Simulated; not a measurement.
# SrNiO2, a composed functional: a self-consistent calculation at fixed positions

Program: an electronic-structure code (development build), plane waves with its own PAW datasets. The cell is a known structure type with other elements put in, then strained and with its atoms displaced. It was generated, and needn't be a real material.

## Input

Lengths are in Å, energies in eV and positions fractional. Keys for the starting density, mixing and convergence are left out.

```yaml
crystal:
  lattice:
    - [3.814977, 0.025912, -0.041204]
    - [0.025912, 4.073592, -0.017476]
    - [-0.035874, -0.015215, 3.444769]
  atoms:
    - { symbol: Sr, position: [0.513148, 0.533735, 0.501137], spin: 0.0 }
    - { symbol: Ni, position: [0.987558, 0.007446, 0.982286], spin: 2.0 }
    - { symbol: O, position: [0.524817, 0.9864, 0.029345], spin: 0.0 }
    - { symbol: O, position: [0.00305, 0.51111, 0.025594], spin: 0.0 }
kpoints:
  mp_grid: { grid: [5, 5, 5], shift: [0, 0, 0] }
magnetization:
  spin_polarized: true
scf:
  occupations: { method: fermi_dirac }
hamiltonian:
  pseudopotentials: { kind: paw }
  xc:
    exchange: pbe
    correlation: pbe
    exx: { coeff: 0.221, omega: 0.168 }
basis:
  ecutwfc: 420
```

## Result

- Free energy: -10521.2617 eV per cell, -2630.3154 eV per atom (its zero depends on the PAW datasets)
- Energy extrapolated to zero smearing: -10521.2617 eV per cell
- Valence electrons: 40
- k-points at the start of the run: 63
- Spin: collinear, with every site's spin moment under 0.01 μB

Electrons near each atom are the smooth valence density's integral over a sphere (radii in Å: Sr 1.40, Ni 1.38, O 0.95). The spheres may overlap, only waves up to 11 Å⁻¹ are summed, and the values aren't ionic charges.

| Atom | Electrons |
|---|---|
| Sr 1 | 8.15 |
| Ni 2 | 17.95 |
| O 3 | 5.75 |
| O 4 | 5.69 |

Long-wave Fourier components of the smooth valence density, as its integral over the cell times exp(-iG·r), in electrons:

| h k l | d, Å | Re | Im |
|---|---|---|---|
| 0 1 0 | 4.073 | 8.87 | 1.44 |
| 1 0 0 | 3.814 | 8.84 | 2.37 |
| 0 0 1 | 3.444 | 18.5 | -0.07 |
| 1 1 0 | 2.802 | 8.50 | -0.12 |
| 1 -1 0 | 2.766 | 8.58 | 3.01 |
| 0 1 -1 | 2.641 | 16.2 | -2.06 |
| 0 1 1 | 2.619 | 16.4 | 0.51 |
| 1 0 -1 | 2.583 | 16.2 | -0.25 |
| 1 0 1 | 2.530 | 15.9 | 2.62 |
| 1 1 -1 | 2.197 | 1.68 | -0.74 |
| 1 -1 -1 | 2.167 | 1.77 | -0.74 |
| 1 1 1 | 2.151 | 1.92 | 4.07 |
| 1 -1 1 | 2.147 | 1.74 | 4.03 |
| 0 2 0 | 2.037 | 19.0 | -1.91 |

This state isn't known to be the ground state.
